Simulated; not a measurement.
# Br6O2, PBE: a self-consistent calculation at fixed positions

Program: an electronic-structure code (development build), plane waves with its own PAW datasets. The cell is a crystal's, with a point defect. It was generated, and needn't be a real material.

## Input

Lengths are in Å, energies in eV and positions fractional. Keys for the starting density, mixing and convergence are left out.

```yaml
crystal:
  lattice:
    - [7.407044, -0.052454, -0.060405]
    - [-3.748949, 6.368473, 0.156094]
    - [-0.034482, 0.082982, 3.997026]
  atoms:
    - { symbol: Br, position: [0.369332, 0.279823, 0.24631] }
    - { symbol: Br, position: [0.068574, 0.392421, 0.749094] }
    - { symbol: Br, position: [0.680549, 0.083736, 0.237165] }
    - { symbol: Br, position: [0.615741, 0.69793, 0.76732] }
    - { symbol: Br, position: [0.870248, 0.597955, 0.209727] }
    - { symbol: O, position: [0.33668, 0.920031, 0.707322] }
    - { symbol: Br, position: [0.273969, 0.659277, 0.271183] }
    - { symbol: O, position: [0.681751, 0.328732, 0.778353] }
kpoints:
  mp_grid: { grid: [3, 3, 5], shift: [0.5, 0.5, 0.5] }
magnetization:
  spin_polarized: false
scf:
  occupations: { method: fermi_dirac, width: 0.149 }
  lower_state_search: "off"
hamiltonian:
  pseudopotentials: { kind: paw }
  xc: pbe
total_charge: 2
basis:
  ecutwfc: 420
```

## Result

- Free energy: -17826.9102 eV per cell, -2228.3638 eV per atom (its zero depends on the PAW datasets)
- Energy extrapolated to zero smearing: -17826.4656 eV per cell
- Valence electrons: 52
- k-points at the start of the run: 23
- Spin: not polarised

Electrons near each atom are the smooth valence density's integral over a sphere (radii in Å: Br 1.40, O 0.95). The spheres may overlap, only waves up to 11 Å⁻¹ are summed, and the values aren't ionic charges.

| Atom | Electrons |
|---|---|
| Br 1 | 5.53 |
| Br 2 | 5.69 |
| Br 3 | 5.52 |
| Br 4 | 5.61 |
| Br 5 | 5.57 |
| O 6 | 5.09 |
| Br 7 | 5.62 |
| O 8 | 5.10 |

Long-wave Fourier components of the smooth valence density, as its integral over the cell times exp(-iG·r), in electrons:

| h k l | d, Å | Re | Im |
|---|---|---|---|
| 1 -1 0 | 6.433 | -10.5 | -1.21 |
| 1 0 0 | 6.356 | -7.50 | 1.20 |
| 0 1 0 | 6.338 | -7.53 | -0.86 |
| 0 0 1 | 3.994 | 0.87 | 1.93 |
| 2 -1 0 | 3.703 | 1.83 | 3.04 |
| 1 -2 0 | 3.692 | -0.63 | -0.10 |
| 1 1 0 | 3.648 | -2.47 | -2.03 |
| 1 -1 -1 | 3.447 | 0.69 | 1.54 |
| 0 1 1 | 3.442 | -1.39 | -0.74 |
| 1 0 1 | 3.392 | -0.89 | 1.49 |
| 1 0 -1 | 3.373 | 1.85 | 4.85 |
| 1 -1 1 | 3.342 | 1.34 | -3.29 |
| 0 1 -1 | 3.319 | -2.12 | -1.23 |
| 2 -2 0 | 3.216 | 0.68 | 0.70 |

This state isn't known to be the ground state.
